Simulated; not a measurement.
# Sc2F6, a composed functional: a self-consistent calculation at fixed positions

Program: an electronic-structure code (development build), plane waves with its own PAW datasets. The cell is strained, with displaced atoms. It was generated, and needn't be a real material.

## Input

Lengths are in Å, energies in eV and positions fractional. Keys for the starting density, mixing and convergence are left out.

```yaml
crystal:
  lattice:
    - [8.242262, 0.00018, 0.001211]
    - [9.0e-05, 4.119832, 0.000386]
    - [0.000606, 0.000386, 4.119341]
  atoms:
    - { symbol: Sc, position: [0.998187, 0.003204, 0.000259] }
    - { symbol: Sc, position: [0.501452, 0.023937, 0.019865] }
    - { symbol: F, position: [0.259843, 0.008856, 0.030395] }
    - { symbol: F, position: [0.744112, 0.984181, 0.972915] }
    - { symbol: F, position: [0.985604, 0.483649, 0.020595] }
    - { symbol: F, position: [0.490905, 0.521663, 0.979505] }
    - { symbol: F, position: [0.993078, 0.973155, 0.495116] }
    - { symbol: F, position: [0.484867, 0.970794, 0.480256] }
kpoints:
  mp_grid: { grid: [3, 5, 5], shift: [0.0, 0.0, 0.0] }
magnetization:
  spin_polarized: false
scf:
  occupations: { method: fermi_dirac, width: 0.0472 }
  lower_state_search: "off"
hamiltonian:
  pseudopotentials: { kind: paw }
  xc: { exchange: { rpbe: 0.32, slater: 0.68 }, correlation: pbe }
basis:
  ecutwfc: 420
```

## Result

- Free energy: -8950.8986 eV per cell, -1118.8623 eV per atom (its zero depends on the PAW datasets)
- Energy extrapolated to zero smearing: -8950.8986 eV per cell
- Valence electrons: 64
- k-points at the start of the run: 38
- Spin: not polarised

Electrons near each atom are the smooth valence density's integral over a sphere (radii in Å: Sc 1.40, F 0.96). The spheres may overlap, only waves up to 11 Å⁻¹ are summed, and the values aren't ionic charges.

| Atom | Electrons |
|---|---|
| Sc 1 | 9.79 |
| Sc 2 | 10.08 |
| F 3 | 6.70 |
| F 4 | 6.70 |
| F 5 | 6.70 |
| F 6 | 6.70 |
| F 7 | 6.70 |
| F 8 | 6.71 |

Long-wave Fourier components of the smooth valence density, as its integral over the cell times exp(-iG·r), in electrons:

| h k l | d, Å | Re | Im |
|---|---|---|---|
| 1 0 0 | 8.242 | -0.74 | 0.07 |
| 2 0 0 | 4.121 | 27.4 | 3.93 |
| 0 1 0 | 4.120 | 27.4 | 1.38 |
| 0 0 1 | 4.119 | 27.3 | -2.08 |
| 1 0 1 | 3.685 | -2.77 | 0.61 |
| 1 1 0 | 3.685 | -1.27 | -0.99 |
| 1 -1 0 | 3.685 | 0.26 | 0.25 |
| 1 0 -1 | 3.684 | 1.47 | 0.75 |
| 2 0 1 | 2.914 | 1.81 | -1.13 |
| 2 1 0 | 2.914 | 1.07 | 0.95 |
| 2 -1 0 | 2.914 | 1.42 | -0.58 |
| 0 1 1 | 2.913 | 1.09 | -4.25 |
| 2 0 -1 | 2.913 | 1.07 | 1.89 |
| 0 1 -1 | 2.913 | 1.63 | -0.81 |

This state isn't known to be the ground state.
